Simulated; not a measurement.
# Bi2Cl4Cu2S2, PBEsol: a self-consistent calculation at fixed positions

Program: an electronic-structure code (development build), plane waves with its own PAW datasets. The cell matches entry 1537244 of the Crystallography Open Database, at 1.020 times its volume per atom.

## Input

Lengths are in Å, energies in eV and positions fractional. Keys for the starting density, mixing and convergence are left out.

```yaml
crystal:
  lattice:
    - [3.994608, 0.0, 0.0]
    - [1.997304, -6.434247, 0.0]
    - [0.0, 0.0, -8.652467]
  atoms:
    - { symbol: Bi, position: [0.2997, 0.4006, 0.75] }
    - { symbol: Bi, position: [0.7003, 0.5994, 0.25] }
    - { symbol: Cl, position: [0.35239, 0.29522, 0.43825] }
    - { symbol: Cl, position: [0.64761, 0.70478, 0.93825] }
    - { symbol: Cl, position: [0.64761, 0.70478, 0.56175] }
    - { symbol: Cl, position: [0.35239, 0.29522, 0.06175] }
    - { symbol: Cu, position: [0.0, 0.0, 0.5] }
    - { symbol: Cu, position: [0.0, 0.0, 0.0] }
    - { symbol: S, position: [0.93727, 0.12546, 0.75] }
    - { symbol: S, position: [0.06273, 0.87454, 0.25] }
kpoints:
  mp_grid: { grid: [5, 3, 2], shift: [0.5, 0.0, 0.5] }
magnetization:
  spin_polarized: false
scf:
  occupations: { method: fermi_dirac }
  lower_state_search: "off"
hamiltonian:
  pseudopotentials: { kind: paw }
  xc: pbesol
basis:
  ecutwfc: 420
```

## Result

- Free energy: -43680.3784 eV per cell, -4368.0378 eV per atom (its zero depends on the PAW datasets)
- Energy extrapolated to zero smearing: -43680.3772 eV per cell
- Valence electrons: 108
- k-points at the start of the run: 8
- Spin: not polarised

Electrons near each atom are the smooth valence density's integral over a sphere (radii in Å: Bi 1.40, Cl 1.28, Cu 1.40, S 1.32). The spheres may overlap, only waves up to 11 Å⁻¹ are summed, and the values aren't ionic charges.

| Atom | Electrons |
|---|---|
| Bi 1 | 12.59 |
| Bi 2 | 12.59 |
| Cl 3 | 6.15 |
| Cl 4 | 6.15 |
| Cl 5 | 6.15 |
| Cl 6 | 6.15 |
| Cu 7 | 18.36 |
| Cu 8 | 18.36 |
| S 9 | 5.34 |
| S 10 | 5.34 |

Long-wave Fourier components of the smooth valence density, as its integral over the cell times exp(-iG·r), in electrons:

| h k l | d, Å | Re | Im |
|---|---|---|---|
| 0 1 0 | 6.434 | 15.4 | 0.00 |
| 0 1 1 | 5.163 | 11.8 | 0.00 |
| 0 1 -1 | 5.163 | -11.8 | 0.00 |
| 0 0 2 | 4.326 | 18.4 | 0.00 |
| 1 0 0 | 3.815 | 21.6 | 0.00 |
| 1 1 0 | 3.815 | 21.6 | 0.00 |
| 0 1 2 | 3.590 | 37.9 | 0.00 |
| 0 1 -2 | 3.590 | 37.9 | 0.00 |
| 1 0 1 | 3.491 | 9.51 | 0.00 |
| 1 0 -1 | 3.491 | -9.51 | 0.00 |
| 1 1 1 | 3.491 | -9.51 | 0.00 |
| 1 1 -1 | 3.491 | 9.51 | 0.00 |
| 0 2 0 | 3.217 | 22.3 | 0.00 |
| 0 2 1 | 3.015 | -6.81 | 0.00 |

This state isn't known to be the ground state.
